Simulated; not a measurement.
# P6I12Be4Li4Sb4, r2SCAN: a self-consistent calculation at fixed positions

Program: an electronic-structure code (development build), plane waves with its own PAW datasets. The cell is a stack of two films. It was generated, and needn't be a real material.

## Input

Lengths are in Å, energies in eV and positions fractional. Keys for the starting density, mixing and convergence are left out.

```yaml
crystal:
  lattice:
    - [4.241439, 0.023542, 0.018779]
    - [0.533299, 6.753785, -0.007006]
    - [0.129389, -0.039838, 28.979593]
  atoms:
    - { symbol: P, position: [0.962733, 0.179188, 0.113038] }
    - { symbol: P, position: [0.378394, 0.268753, 0.36443] }
    - { symbol: P, position: [0.805419, 0.382178, 0.620905] }
    - { symbol: P, position: [0.766568, 0.835435, 0.131859] }
    - { symbol: P, position: [0.150814, 0.993734, 0.386171] }
    - { symbol: P, position: [0.586728, 0.140007, 0.631644] }
    - { symbol: I, position: [0.574082, 0.194664, 0.03583] }
    - { symbol: I, position: [0.080026, 0.306545, 0.290802] }
    - { symbol: I, position: [0.486872, 0.448753, 0.542692] }
    - { symbol: I, position: [0.955392, 0.84149, 0.205045] }
    - { symbol: I, position: [0.480664, 0.911753, 0.462267] }
    - { symbol: I, position: [0.911073, 0.045918, 0.711936] }
    - { symbol: I, position: [0.62723, 0.365875, 0.167345] }
    - { symbol: I, position: [0.972165, 0.478223, 0.42107] }
    - { symbol: I, position: [0.412419, 0.566505, 0.674551] }
    - { symbol: I, position: [0.076692, 0.663703, 0.07775] }
    - { symbol: I, position: [0.457593, 0.814325, 0.323208] }
    - { symbol: I, position: [0.910547, 0.915278, 0.571794] }
    - { symbol: Be, position: [0.423186, 0.193313, 0.780882] }
    - { symbol: Be, position: [0.937128, 0.233116, 0.884994] }
    - { symbol: Be, position: [0.945931, 0.703713, 0.812182] }
    - { symbol: Be, position: [0.434452, 0.705135, 0.927089] }
    - { symbol: Li, position: [0.43011, 0.395694, 0.847934] }
    - { symbol: Li, position: [0.93357, 0.36931, 0.959296] }
    - { symbol: Li, position: [0.470545, 0.874237, 0.835167] }
    - { symbol: Li, position: [0.931886, 0.83989, 0.960236] }
    - { symbol: Sb, position: [0.464159, 0.574355, 0.779181] }
    - { symbol: Sb, position: [0.952246, 0.58123, 0.888231] }
    - { symbol: Sb, position: [0.977451, 0.105027, 0.807041] }
    - { symbol: Sb, position: [0.440348, 0.131443, 0.931279] }
kpoints:
  mp_grid: { grid: [4, 3, 1], shift: [0.5, 0.0, 0.5] }
magnetization:
  spin_polarized: false
scf:
  occupations: { method: fermi_dirac, width: 0.0749 }
  lower_state_search: "off"
hamiltonian:
  pseudopotentials: { kind: paw }
  xc: r2scan
basis:
  ecutwfc: 500
```

## Result

- Free energy: -122078.0286 eV per cell, -4069.2676 eV per atom (its zero depends on the PAW datasets)
- Energy extrapolated to zero smearing: -122078.0040 eV per cell
- Valence electrons: 314
- k-points at the start of the run: 6
- Spin: not polarised

Electrons near each atom are the smooth valence density's integral over a sphere (radii in Å: P 1.39, I 1.40, Be 1.31, Li 1.40, Sb 1.40). The spheres may overlap, only waves up to 11 Å⁻¹ are summed, and the values aren't ionic charges.

| Atom | Electrons |
|---|---|
| P 1 | 4.24 |
| P 2 | 4.32 |
| P 3 | 4.68 |
| P 4 | 4.70 |
| P 5 | 4.33 |
| P 6 | 4.62 |
| I 7 | 15.05 |
| I 8 | 15.08 |
| I 9 | 15.03 |
| I 10 | 15.20 |
| I 11 | 15.01 |
| I 12 | 15.09 |
| I 13 | 15.12 |
| I 14 | 15.02 |
| I 15 | 15.08 |
| I 16 | 15.20 |
| I 17 | 15.09 |
| I 18 | 15.03 |
| Be 19 | 1.90 |
| Be 20 | 1.95 |
| Be 21 | 1.89 |
| Be 22 | 1.57 |
| Li 23 | 3.12 |
| Li 24 | 2.80 |
| Li 25 | 2.88 |
| Li 26 | 2.60 |
| Sb 27 | 13.29 |
| Sb 28 | 13.42 |
| Sb 29 | 13.45 |
| Sb 30 | 13.19 |

Long-wave Fourier components of the smooth valence density, as its integral over the cell times exp(-iG·r), in electrons:

| h k l | d, Å | Re | Im |
|---|---|---|---|
| 0 0 1 | 28.979 | -2.44 | 7.29 |
| 0 0 2 | 14.489 | -10.2 | 0.41 |
| 0 0 3 | 9.660 | -9.87 | -8.16 |
| 0 0 4 | 7.245 | -11.4 | -6.88 |
| 0 1 0 | 6.751 | -4.40 | -4.29 |
| 0 1 -1 | 6.579 | -4.43 | -15.8 |
| 0 1 1 | 6.571 | 4.74 | -15.7 |
| 0 1 -2 | 6.126 | -3.60 | -6.69 |
| 0 1 2 | 6.113 | 3.98 | -1.02 |
| 0 0 5 | 5.796 | -8.38 | 6.86 |
| 0 1 -3 | 5.541 | 2.62 | -17.1 |
| 0 1 3 | 5.526 | 13.1 | -10.1 |
| 0 1 -4 | 4.946 | 23.0 | -7.88 |
| 0 1 4 | 4.932 | 19.4 | -8.69 |

This state isn't known to be the ground state.
